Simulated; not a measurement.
# As4Ti4, PBE: a self-consistent calculation at fixed positions

Program: an electronic-structure code (development build), plane waves with its own PAW datasets. The cell matches entry 1528330 of the Crystallography Open Database, at 0.990 times its volume per atom.

## Input

Lengths are in Å, energies in eV and positions fractional. Keys for the starting density, mixing and convergence are left out.

```yaml
crystal:
  lattice:
    - [1.818941, 3.150495, 0.0]
    - [-1.818941, 3.150495, 0.0]
    - [0.0, 0.0, 12.259162]
  atoms:
    - { symbol: As, position: [0.0, 0.0, 0.0] }
    - { symbol: As, position: [0.0, 0.0, 0.5] }
    - { symbol: As, position: [0.3333, 0.3334, 0.75] }
    - { symbol: As, position: [0.6666, 0.6667, 0.25] }
    - { symbol: Ti, position: [0.3333, 0.3334, 0.125] }
    - { symbol: Ti, position: [0.6666, 0.6667, 0.625] }
    - { symbol: Ti, position: [0.3333, 0.3334, 0.375] }
    - { symbol: Ti, position: [0.6667, 0.6667, 0.875] }
kpoints:
  mp_grid: { grid: [6, 6, 2], shift: [0.0, 0.0, 0.0] }
magnetization:
  spin_polarized: false
scf:
  occupations: { method: fermi_dirac }
  lower_state_search: "off"
hamiltonian:
  pseudopotentials: { kind: paw }
  xc: pbe
basis:
  ecutwfc: 420
```

## Result

- Free energy: -29430.5290 eV per cell, -3678.8161 eV per atom (its zero depends on the PAW datasets)
- Energy extrapolated to zero smearing: -29430.4434 eV per cell
- Valence electrons: 108
- k-points at the start of the run: 40
- Spin: not polarised

Electrons near each atom are the smooth valence density's integral over a sphere (radii in Å: As 1.40, Ti 1.40). The spheres may overlap, only waves up to 11 Å⁻¹ are summed, and the values aren't ionic charges.

| Atom | Electrons |
|---|---|
| As 1 | 14.37 |
| As 2 | 14.37 |
| As 3 | 14.36 |
| As 4 | 14.36 |
| Ti 5 | 10.98 |
| Ti 6 | 10.98 |
| Ti 7 | 10.98 |
| Ti 8 | 10.98 |

Long-wave Fourier components of the smooth valence density, as its integral over the cell times exp(-iG·r), in electrons:

| h k l | d, Å | Re | Im |
|---|---|---|---|
| 0 0 2 | 6.130 | -0.06 | 0.00 |
| 0 1 0 | 3.151 | -4.71 | 0.01 |
| 1 0 0 | 3.151 | -4.71 | -0.01 |
| 1 1 0 | 3.151 | -4.70 | 0.00 |
| 0 0 4 | 3.065 | 11.5 | 0.00 |
| 0 1 1 | 3.051 | -0.43 | 0.00 |
| 0 1 -1 | 3.051 | 0.43 | 0.00 |
| 1 0 1 | 3.051 | -0.43 | 0.00 |
| 1 0 -1 | 3.051 | 0.43 | 0.00 |
| 1 1 1 | 3.051 | 0.43 | 0.00 |
| 1 1 -1 | 3.051 | -0.43 | 0.00 |
| 0 1 2 | 2.802 | 28.8 | 0.00 |
| 0 1 -2 | 2.802 | 28.8 | 0.00 |
| 1 0 2 | 2.802 | 28.8 | 0.01 |

This state isn't known to be the ground state.
